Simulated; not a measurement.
# F6K2Na, a composed functional: a self-consistent calculation at fixed positions

Program: an electronic-structure code (development build), plane waves with its own PAW datasets. The cell is a crystal's, with a point defect. It was generated, and needn't be a real material.

## Input

Lengths are in Å, energies in eV and positions fractional. Keys for the starting density, mixing and convergence are left out.

```yaml
crystal:
  lattice:
    - [0.148622, 4.163047, 4.304097]
    - [4.379211, 0.115968, 4.336751]
    - [4.249219, 4.065709, 0.245961]
  atoms:
    - { symbol: F, position: [0.79772, 0.223971, 0.192679] }
    - { symbol: F, position: [0.221903, 0.803585, 0.193046] }
    - { symbol: F, position: [0.276612, 0.73502, 0.755547] }
    - { symbol: F, position: [0.771674, 0.227005, 0.791279] }
    - { symbol: F, position: [0.1853, 0.278055, 0.755954] }
    - { symbol: F, position: [0.729994, 0.826057, 0.214425] }
    - { symbol: K, position: [0.258861, 0.256093, 0.264939] }
    - { symbol: K, position: [0.779421, 0.742509, 0.730454] }
    - { symbol: Na, position: [0.544697, 0.487617, 0.465208] }
kpoints:
  mp_grid: { grid: [4, 4, 4], shift: [0.0, 0.5, 0.0] }
magnetization:
  spin_polarized: false
scf:
  occupations: { method: gaussian, width: 0.157 }
  lower_state_search: "off"
hamiltonian:
  pseudopotentials: { kind: paw }
  xc: { exchange: rpbe, correlation: none }
basis:
  ecutwfc: 420
```

## Result

- Free energy: -9331.5816 eV per cell, -1036.8424 eV per atom (its zero depends on the PAW datasets)
- Energy extrapolated to zero smearing: -9331.4198 eV per cell
- Valence electrons: 69
- k-points at the start of the run: 32
- Spin: not polarised

Electrons near each atom are the smooth valence density's integral over a sphere (radii in Å: F 0.96, K 1.40, Na 1.40). The spheres may overlap, only waves up to 11 Å⁻¹ are summed, and the values aren't ionic charges.

| Atom | Electrons |
|---|---|
| F 1 | 6.50 |
| F 2 | 6.47 |
| F 3 | 6.51 |
| F 4 | 6.48 |
| F 5 | 6.50 |
| F 6 | 6.50 |
| K 7 | 7.82 |
| K 8 | 7.82 |
| Na 9 | 8.41 |

Long-wave Fourier components of the smooth valence density, as its integral over the cell times exp(-iG·r), in electrons:

| h k l | d, Å | Re | Im |
|---|---|---|---|
| 1 1 1 | 4.999 | 0.54 | -0.08 |
| 0 1 0 | 4.814 | -2.92 | -1.38 |
| 1 0 0 | 4.776 | -1.95 | 2.27 |
| 0 0 1 | 4.625 | -0.90 | -0.89 |
| 0 1 1 | 4.233 | 7.30 | -5.02 |
| 1 1 0 | 4.186 | 7.39 | -1.52 |
| 1 0 1 | 4.052 | 7.64 | 3.56 |
| 1 2 1 | 3.080 | 7.20 | -0.65 |
| 2 1 1 | 2.990 | 6.99 | -8.84 |
| 1 1 2 | 2.930 | 7.68 | -0.36 |
| 1 -1 0 | 2.924 | 5.03 | 5.08 |
| 1 0 -1 | 2.883 | 6.09 | -2.55 |
| 0 1 -1 | 2.840 | 8.24 | 4.10 |
| 2 2 1 | 2.605 | -8.33 | 1.25 |

This state isn't known to be the ground state.
